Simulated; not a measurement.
# Cs2RhCl6, PBE with spin-orbit coupling: a self-consistent calculation at fixed positions

Program: an electronic-structure code (development build), plane waves with its own PAW datasets. The cell is a known structure type with other elements put in, at an estimated volume. It was generated, and needn't be a real material.

## Input

Lengths are in Å, energies in eV and positions fractional. Keys for the starting density, mixing and convergence are left out.

```yaml
crystal:
  lattice:
    - [0.0, 5.191569, 5.191569]
    - [5.191569, 0.0, 5.191569]
    - [5.191569, 5.191569, 0.0]
  atoms:
    - { symbol: Cs, position: [0.25, 0.25, 0.25] }
    - { symbol: Cs, position: [0.75, 0.75, 0.75] }
    - { symbol: Rh, position: [0.0, 0.0, 0.0] }
    - { symbol: Cl, position: [0.7669, 0.2331, 0.2331] }
    - { symbol: Cl, position: [0.2331, 0.7669, 0.2331] }
    - { symbol: Cl, position: [0.2331, 0.7669, 0.7669] }
    - { symbol: Cl, position: [0.7669, 0.2331, 0.7669] }
    - { symbol: Cl, position: [0.2331, 0.2331, 0.7669] }
    - { symbol: Cl, position: [0.7669, 0.7669, 0.2331] }
kpoints:
  mp_grid: { grid: [3, 3, 3], shift: [0.0, 0.0, 0.0] }
magnetization:
  noncollinear: true
  spin_orbit: true
scf:
  occupations: { method: methfessel_paxton, width: 0.134 }
hamiltonian:
  pseudopotentials: { kind: paw_fr }
  xc: pbe
basis:
  ecutwfc: 420
```

## Result

- Free energy: -24242.8205 eV per cell, -2693.6467 eV per atom (its zero depends on the PAW datasets)
- Energy extrapolated to zero smearing: -24242.8175 eV per cell
- Valence electrons: 77
- k-points at the start of the run: 4
- Spin: spinor wavefunctions, with every site's spin moment under 0.01 μB

Electrons near each atom are the smooth valence density's integral over a sphere (radii in Å: Cs 1.40, Rh 1.40, Cl 1.28). The spheres may overlap, only waves up to 11 Å⁻¹ are summed, and the values aren't ionic charges.

| Atom | Electrons |
|---|---|
| Cs 1 | 6.68 |
| Cs 2 | 6.68 |
| Rh 3 | 16.02 |
| Cl 4 | 6.15 |
| Cl 5 | 6.15 |
| Cl 6 | 6.15 |
| Cl 7 | 6.15 |
| Cl 8 | 6.15 |
| Cl 9 | 6.15 |

Long-wave Fourier components of the smooth valence density, as the integral over the cell of the density times exp(-iG·r), in electrons:

| h k l | d, Å | Re | Im |
|---|---|---|---|
| 0 0 1 | 5.995 | 18.6 | 0.00 |
| 0 1 0 | 5.995 | 18.6 | 0.00 |
| 1 0 0 | 5.995 | 18.6 | 0.00 |
| 1 1 1 | 5.995 | 18.6 | 0.00 |
| 0 1 1 | 5.192 | 13.6 | 0.00 |
| 1 0 1 | 5.192 | 13.6 | 0.00 |
| 1 1 0 | 5.192 | 13.6 | 0.00 |
| 0 1 -1 | 3.671 | 11.9 | 0.00 |
| 1 0 -1 | 3.671 | 11.9 | 0.00 |
| 1 1 2 | 3.671 | 11.9 | 0.00 |
| 1 2 1 | 3.671 | 11.9 | 0.00 |
| 1 -1 0 | 3.671 | 11.9 | 0.00 |
| 2 1 1 | 3.671 | 11.9 | 0.00 |
| 0 1 2 | 3.131 | 10.1 | 0.00 |

A later search on this cell and these settings reached a state 5.3 meV per atom lower, so the state above isn't the ground state.
